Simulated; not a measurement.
# Sb4Zr4Pd4, a composed functional: a self-consistent calculation at fixed positions

Program: an electronic-structure code (development build), plane waves with its own PAW datasets. The cell is strained, with displaced atoms. It was generated, and needn't be a real material.

## Input

Lengths are in Å, energies in eV and positions fractional. Keys for the starting density, mixing and convergence are left out.

```yaml
crystal:
  lattice:
    - [6.514822, 0.015583, 0.034702]
    - [0.009809, 4.160167, 0.006354]
    - [0.040081, 0.011659, 7.832653]
  atoms:
    - { symbol: Sb, position: [0.251645, 0.261727, 0.10986] }
    - { symbol: Sb, position: [0.238426, 0.761504, 0.604433] }
    - { symbol: Sb, position: [0.766642, 0.247706, 0.392696] }
    - { symbol: Sb, position: [0.742705, 0.751098, 0.891785] }
    - { symbol: Zr, position: [0.530312, 0.249021, 0.702209] }
    - { symbol: Zr, position: [0.984503, 0.754101, 0.209077] }
    - { symbol: Zr, position: [0.011416, 0.26285, 0.801719] }
    - { symbol: Zr, position: [0.483347, 0.764308, 0.306903] }
    - { symbol: Pd, position: [0.65927, 0.253457, 0.066039] }
    - { symbol: Pd, position: [0.836019, 0.745507, 0.566558] }
    - { symbol: Pd, position: [0.153857, 0.246087, 0.436542] }
    - { symbol: Pd, position: [0.341828, 0.757579, 0.943023] }
kpoints:
  mp_grid: { grid: [3, 4, 3], shift: [0.0, 0.0, 0.5] }
magnetization:
  spin_polarized: false
scf:
  occupations: { method: fermi_dirac }
  lower_state_search: "off"
hamiltonian:
  pseudopotentials: { kind: paw }
  xc: { exchange: r2scan, correlation: pbe }
basis:
  ecutwfc: 500
```

## Result

- Free energy: -70722.4866 eV per cell, -5893.5405 eV per atom (its zero depends on the PAW datasets)
- Energy extrapolated to zero smearing: -70722.4128 eV per cell
- Valence electrons: 180
- k-points at the start of the run: 19
- Spin: not polarised

Electrons near each atom are the smooth valence density's integral over a sphere (radii in Å: Sb 1.40, Zr 1.40, Pd 1.40). The spheres may overlap, only waves up to 11 Å⁻¹ are summed, and the values aren't ionic charges.

| Atom | Electrons |
|---|---|
| Sb 1 | 13.62 |
| Sb 2 | 13.60 |
| Sb 3 | 13.67 |
| Sb 4 | 13.65 |
| Zr 5 | 10.09 |
| Zr 6 | 10.15 |
| Zr 7 | 10.12 |
| Zr 8 | 10.10 |
| Pd 9 | 17.69 |
| Pd 10 | 17.77 |
| Pd 11 | 17.78 |
| Pd 12 | 17.69 |

Long-wave Fourier components of the smooth valence density, as its integral over the cell times exp(-iG·r), in electrons:

| h k l | d, Å | Re | Im |
|---|---|---|---|
| 0 0 1 | 7.832 | -0.82 | -0.90 |
| 1 0 0 | 6.514 | 1.70 | 1.70 |
| 1 0 1 | 5.034 | -23.8 | -1.05 |
| 1 0 -1 | 4.983 | -19.7 | -0.03 |
| 0 1 0 | 4.160 | 0.88 | -0.01 |
| 0 0 2 | 3.916 | 23.2 | 0.13 |
| 0 1 1 | 3.679 | -20.0 | -0.86 |
| 0 1 -1 | 3.670 | 17.5 | -0.10 |
| 1 1 0 | 3.514 | -0.36 | -2.63 |
| 1 -1 0 | 3.499 | -2.01 | 0.39 |
| 1 0 2 | 3.372 | -6.50 | -0.80 |
| 1 0 -2 | 3.341 | 4.74 | -2.60 |
| 2 0 0 | 3.257 | -33.3 | -1.40 |
| 1 1 1 | 3.216 | 8.10 | 0.55 |

This state isn't known to be the ground state.
